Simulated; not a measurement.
# RbFeO3, r2SCAN with spin-orbit coupling: a self-consistent calculation at fixed positions

Program: an electronic-structure code (development build), plane waves with its own PAW datasets. The cell is a known structure type with other elements put in, at an estimated volume. It was generated, and needn't be a real material.

## Input

Lengths are in Å, energies in eV and positions fractional. Keys for the starting density, mixing and convergence are left out.

```yaml
crystal:
  lattice:
    - [-3.948009, 0.0, 0.0]
    - [0.0, -2.879416, 2.900009]
    - [0.0, 2.879416, 2.900009]
  atoms:
    - { symbol: Rb, position: [0.0, 0.0, 0.0] }
    - { symbol: Fe, position: [0.5, 0.5206, 0.5206], spin: 4, spin_axis: [0.39562, -0.61582, 0.68136] }
    - { symbol: O, position: [0.0, 0.4644, 0.4644] }
    - { symbol: O, position: [0.5, 0.9632, 0.4906] }
    - { symbol: O, position: [0.5, 0.4906, 0.9632] }
kpoints:
  mp_grid: { grid: [5, 5, 5], shift: [0.0, 0.5, 0.5] }
magnetization:
  noncollinear: true
  spin_orbit: true
scf:
  occupations: { method: fermi_dirac, width: 0.0532 }
hamiltonian:
  pseudopotentials: { kind: paw_fr }
  xc: r2scan
basis:
  ecutwfc: 500
```

## Result

- Free energy: -9462.1114 eV per cell, -1892.4223 eV per atom (its zero depends on the PAW datasets)
- Energy extrapolated to zero smearing: -9462.0990 eV per cell
- Valence electrons: 43
- k-points at the start of the run: 125
- Spin: spinor wavefunctions
- Total spin moment of the cell: about (1.6, -2.5, 2.8) μB

Electrons near each atom are the smooth valence density's integral over a sphere (radii in Å: Rb 1.40, Fe 1.40, O 0.95). The spheres may overlap, only waves up to 11 Å⁻¹ are summed, and the values aren't ionic charges. The spin moments are the program's own, under a smooth weight round each atom that overlaps its neighbours', so an atom can show some of a neighbour's spin and they needn't add up to the total.

| Atom | Electrons | Spin moment (x, y, z), μB |
|---|---|---|
| Rb 1 | 7.56 | 0.00, -0.01, 0.01 |
| Fe 2 | 16.14 | 1.16, -1.80, 2.00 |
| O 3 | 5.53 | 0.20, -0.31, 0.34 |
| O 4 | 5.55 | 0.23, -0.36, 0.39 |
| O 5 | 5.55 | 0.23, -0.36, 0.40 |

Long-wave Fourier components of the smooth valence density, as its integral over the cell times exp(-iG·r), in electrons:

| h k l | d, Å | Re | Im |
|---|---|---|---|
| 0 0 1 | 4.087 | -12.0 | 1.43 |
| 0 1 0 | 4.087 | -12.0 | 1.43 |
| 1 0 0 | 3.948 | -12.1 | 0.00 |
| 0 1 1 | 2.900 | 10.2 | -3.50 |
| 0 1 -1 | 2.879 | 10.6 | 0.00 |
| 1 0 1 | 2.839 | 10.5 | -3.12 |
| 1 0 -1 | 2.839 | 10.5 | 3.12 |
| 1 1 0 | 2.839 | 10.5 | -3.12 |
| 1 -1 0 | 2.839 | 10.5 | 3.12 |
| 1 1 1 | 2.337 | 3.69 | 6.15 |
| 1 -1 -1 | 2.337 | 3.69 | -6.15 |
| 1 1 -1 | 2.326 | 3.89 | 0.00 |
| 1 -1 1 | 2.326 | 3.89 | 0.00 |
| 0 0 2 | 2.043 | 18.7 | 0.88 |

This state isn't known to be the ground state.
